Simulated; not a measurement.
# Cd2H4O4, a composed functional: a self-consistent calculation at fixed positions

Program: an electronic-structure code (development build), plane waves with its own PAW datasets. The cell is strained, with displaced atoms. It was generated, and needn't be a real material.

## Input

Lengths are in Å, energies in eV and positions fractional. Keys for the starting density, mixing and convergence are left out.

```yaml
crystal:
  lattice:
    - [-0.094827, 0.14123, 3.45067]
    - [5.655098, -0.005355, -0.007771]
    - [2.775303, 5.221917, 1.93347]
  atoms:
    - { symbol: Cd, position: [0.8614, 0.853018, 0.298434] }
    - { symbol: Cd, position: [0.155522, 0.156798, 0.695382] }
    - { symbol: H, position: [0.170401, 0.672219, 0.677813] }
    - { symbol: H, position: [0.830682, 0.353073, 0.324822] }
    - { symbol: H, position: [0.830807, 0.498355, 0.999171] }
    - { symbol: O, position: [0.489119, 0.115244, 0.996376] }
    - { symbol: O, position: [0.209523, 0.598326, 0.567343] }
    - { symbol: O, position: [0.777059, 0.160843, 0.437739] }
    - { symbol: H, position: [0.245208, 0.668699, 0.999595] }
    - { symbol: O, position: [0.947169, 0.686337, 0.996636] }
kpoints:
  mp_grid: { grid: [6, 4, 4], shift: [0.5, 0.0, 0.0] }
magnetization:
  spin_polarized: false
scf:
  occupations: { method: fermi_dirac, width: 0.033 }
  lower_state_search: "off"
hamiltonian:
  pseudopotentials: { kind: paw }
  xc: { exchange: b88, correlation: pbe }
basis:
  ecutwfc: 420
```

## Result

- Free energy: -18882.5244 eV per cell, -1888.2524 eV per atom (its zero depends on the PAW datasets)
- Energy extrapolated to zero smearing: -18882.5244 eV per cell
- Valence electrons: 68
- k-points at the start of the run: 48
- Spin: not polarised

Electrons near each atom are the smooth valence density's integral over a sphere (radii in Å: Cd 1.40, H 0.66, O 0.95). The spheres may overlap, only waves up to 11 Å⁻¹ are summed, and the values aren't ionic charges.

| Atom | Electrons |
|---|---|
| Cd 1 | 18.71 |
| Cd 2 | 18.72 |
| H 3 | 1.18 |
| H 4 | 1.08 |
| H 5 | 0.72 |
| O 6 | 5.51 |
| O 7 | 5.86 |
| O 8 | 5.83 |
| H 9 | 0.87 |
| O 10 | 5.84 |

Long-wave Fourier components of the smooth valence density, as its integral over the cell times exp(-iG·r), in electrons:

| h k l | d, Å | Re | Im |
|---|---|---|---|
| 0 0 1 | 5.141 | -9.20 | 0.21 |
| 0 1 1 | 4.954 | 18.5 | 0.13 |
| 0 1 0 | 4.953 | 18.3 | -0.21 |
| 1 0 1 | 3.347 | 18.7 | 0.64 |
| 1 0 0 | 3.186 | 19.3 | 0.29 |
| 1 -1 0 | 2.978 | 14.8 | -2.70 |
| 0 1 2 | 2.931 | -19.5 | 4.75 |
| 0 1 -1 | 2.930 | -19.8 | 6.25 |
| 1 1 1 | 2.903 | 12.5 | -2.09 |
| 0 2 1 | 2.826 | 25.4 | -0.17 |
| 1 -1 1 | 2.660 | -6.12 | -12.3 |
| 1 1 2 | 2.606 | -8.35 | 10.6 |
| 0 0 2 | 2.571 | -5.44 | -0.57 |
| 1 0 2 | 2.535 | -28.2 | 1.20 |

This state isn't known to be the ground state.
